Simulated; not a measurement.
# Fe2Cr2O8, revPBE: a self-consistent calculation at fixed positions

Program: an electronic-structure code (development build), plane waves with its own PAW datasets. The cell is a known structure type with other elements put in, at an estimated volume. It was generated, and needn't be a real material.

## Input

Lengths are in Å, energies in eV and positions fractional. Keys for the starting density, mixing and convergence are left out.

```yaml
crystal:
  lattice:
    - [2.7190957, 4.13923875, 0.0]
    - [2.7190957, -4.13923875, 0.0]
    - [0.0, 0.0, -6.08123768]
  atoms:
    - { symbol: Fe, position: [0.0, 0.0, 0.0] }
    - { symbol: Fe, position: [0.0, 0.0, 0.5] }
    - { symbol: Cr, position: [0.355, 0.645, 0.75] }
    - { symbol: Cr, position: [0.645, 0.355, 0.25] }
    - { symbol: O, position: [0.24, 0.76, 0.97] }
    - { symbol: O, position: [0.76, 0.24, 0.47] }
    - { symbol: O, position: [0.76, 0.24, 0.03] }
    - { symbol: O, position: [0.24, 0.76, 0.53] }
    - { symbol: O, position: [0.24, 0.28, 0.75] }
    - { symbol: O, position: [0.76, 0.72, 0.25] }
    - { symbol: O, position: [0.28, 0.24, 0.25] }
    - { symbol: O, position: [0.72, 0.76, 0.75] }
kpoints:
  mp_grid: { grid: [4, 4, 3], shift: [0.0, 0.0, 0.0] }
magnetization:
  spin_polarized: false
scf:
  occupations: { method: tetrahedron }
  lower_state_search: "off"
hamiltonian:
  pseudopotentials: { kind: paw }
  xc: revpbe
basis:
  ecutwfc: 420
```

## Result

- Free energy: -20276.3765 eV per cell, -1689.6980 eV per atom (its zero depends on the PAW datasets)
- Valence electrons: 108
- k-points at the start of the run: 14
- Spin: not polarised

Electrons near each atom are the smooth valence density's integral over a sphere (radii in Å: Fe 1.40, Cr 1.40, O 0.95). The spheres may overlap, only waves up to 11 Å⁻¹ are summed, and the values aren't ionic charges.

| Atom | Electrons |
|---|---|
| Fe 1 | 15.82 |
| Fe 2 | 15.82 |
| Cr 3 | 16.72 |
| Cr 4 | 16.72 |
| O 5 | 5.69 |
| O 6 | 5.69 |
| O 7 | 5.69 |
| O 8 | 5.69 |
| O 9 | 5.73 |
| O 10 | 5.73 |
| O 11 | 5.73 |
| O 12 | 5.73 |

Long-wave Fourier components of the smooth valence density, as its integral over the cell times exp(-iG·r), in electrons:

| h k l | d, Å | Re | Im |
|---|---|---|---|
| 0 1 0 | 4.545 | 13.1 | 0.00 |
| 1 0 0 | 4.545 | 13.1 | 0.00 |
| 1 -1 0 | 4.139 | 20.1 | 0.00 |
| 0 1 1 | 3.641 | -20.0 | 0.00 |
| 0 1 -1 | 3.641 | 20.0 | 0.00 |
| 1 0 1 | 3.641 | 20.0 | 0.00 |
| 1 0 -1 | 3.641 | -20.0 | 0.00 |
| 1 -1 1 | 3.422 | -23.4 | 0.00 |
| 1 -1 -1 | 3.422 | 23.4 | 0.00 |
| 0 0 2 | 3.041 | 2.86 | 0.00 |
| 1 1 0 | 2.719 | 38.6 | 0.00 |
| 0 1 2 | 2.527 | 32.3 | 0.00 |
| 0 1 -2 | 2.527 | 32.3 | 0.00 |
| 1 0 2 | 2.527 | 32.3 | 0.00 |

This state isn't known to be the ground state.
